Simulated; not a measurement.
# EuAg4In8, PBE: a self-consistent calculation at fixed positions

Program: an electronic-structure code (development build), plane waves with its own PAW datasets. The cell is strained, with displaced atoms. It was generated, and needn't be a real material.

## Input

Lengths are in Å, energies in eV and positions fractional. Keys for the starting density, mixing and convergence are left out.

```yaml
crystal:
  lattice:
    - [-0.039158, 0.119506, 5.718744]
    - [4.771914, -4.740036, 2.72423]
    - [4.65059, 4.579554, -2.790936]
  atoms:
    - { symbol: Eu, position: [0.012056, 0.003329, 0.024123] }
    - { symbol: Ag, position: [0.571092, 0.970996, 0.542851] }
    - { symbol: Ag, position: [0.474165, 0.536097, 0.999318] }
    - { symbol: Ag, position: [0.982407, 0.96885, 0.505993] }
    - { symbol: Ag, position: [0.047691, 0.52184, 0.048417] }
    - { symbol: In, position: [0.997861, 0.341867, 0.364374] }
    - { symbol: In, position: [0.373626, 0.596608, 0.347644] }
    - { symbol: In, position: [0.040295, 0.672171, 0.723727] }
    - { symbol: In, position: [0.715257, 0.314558, 0.650735] }
    - { symbol: In, position: [0.471495, 0.826556, 0.763947] }
    - { symbol: In, position: [0.245216, 0.231112, 0.760387] }
    - { symbol: In, position: [0.545303, 0.179844, 0.26668] }
    - { symbol: In, position: [0.774341, 0.7585, 0.223808] }
kpoints:
  mp_grid: { grid: [4, 3, 3], shift: [0.0, 0.5, 0.5] }
magnetization:
  spin_polarized: false
scf:
  occupations: { method: fermi_dirac }
  lower_state_search: "off"
hamiltonian:
  pseudopotentials: { kind: paw }
  xc: pbe
basis:
  ecutwfc: 420
```

## Result

- Free energy: -83899.2622 eV per cell, -6453.7894 eV per atom (its zero depends on the PAW datasets)
- Energy extrapolated to zero smearing: -83898.8056 eV per cell
- Valence electrons: 197
- k-points at the start of the run: 19
- Spin: not polarised

Electrons near each atom are the smooth valence density's integral over a sphere (radii in Å: Eu 1.40, Ag 1.40, In 1.40). The spheres may overlap, only waves up to 11 Å⁻¹ are summed, and the values aren't ionic charges.

| Atom | Electrons |
|---|---|
| Eu 1 | 14.81 |
| Ag 2 | 18.54 |
| Ag 3 | 18.34 |
| Ag 4 | 18.59 |
| Ag 5 | 18.49 |
| In 6 | 11.61 |
| In 7 | 11.75 |
| In 8 | 11.78 |
| In 9 | 11.72 |
| In 10 | 11.82 |
| In 11 | 11.70 |
| In 12 | 11.79 |
| In 13 | 11.81 |

Long-wave Fourier components of the smooth valence density, as its integral over the cell times exp(-iG·r), in electrons:

| h k l | d, Å | Re | Im |
|---|---|---|---|
| 0 1 0 | 6.778 | 1.41 | 8.87 |
| 0 0 1 | 6.554 | -5.71 | 0.66 |
| 1 0 0 | 4.981 | 6.89 | 1.60 |
| 1 0 -1 | 4.913 | -2.66 | -12.1 |
| 1 1 0 | 4.858 | 1.88 | 15.8 |
| 1 1 -1 | 4.798 | -6.00 | -1.20 |
| 0 1 -1 | 4.714 | -35.3 | -2.98 |
| 0 1 1 | 4.709 | -37.8 | 20.0 |
| 1 -1 0 | 3.497 | 2.74 | 17.0 |
| 1 -1 -1 | 3.472 | 9.06 | 3.93 |
| 1 0 1 | 3.415 | 13.8 | -19.4 |
| 0 2 0 | 3.389 | 24.0 | -1.77 |
| 1 1 1 | 3.373 | 12.5 | -2.72 |
| 1 2 0 | 3.372 | -6.32 | 0.31 |

This state isn't known to be the ground state.
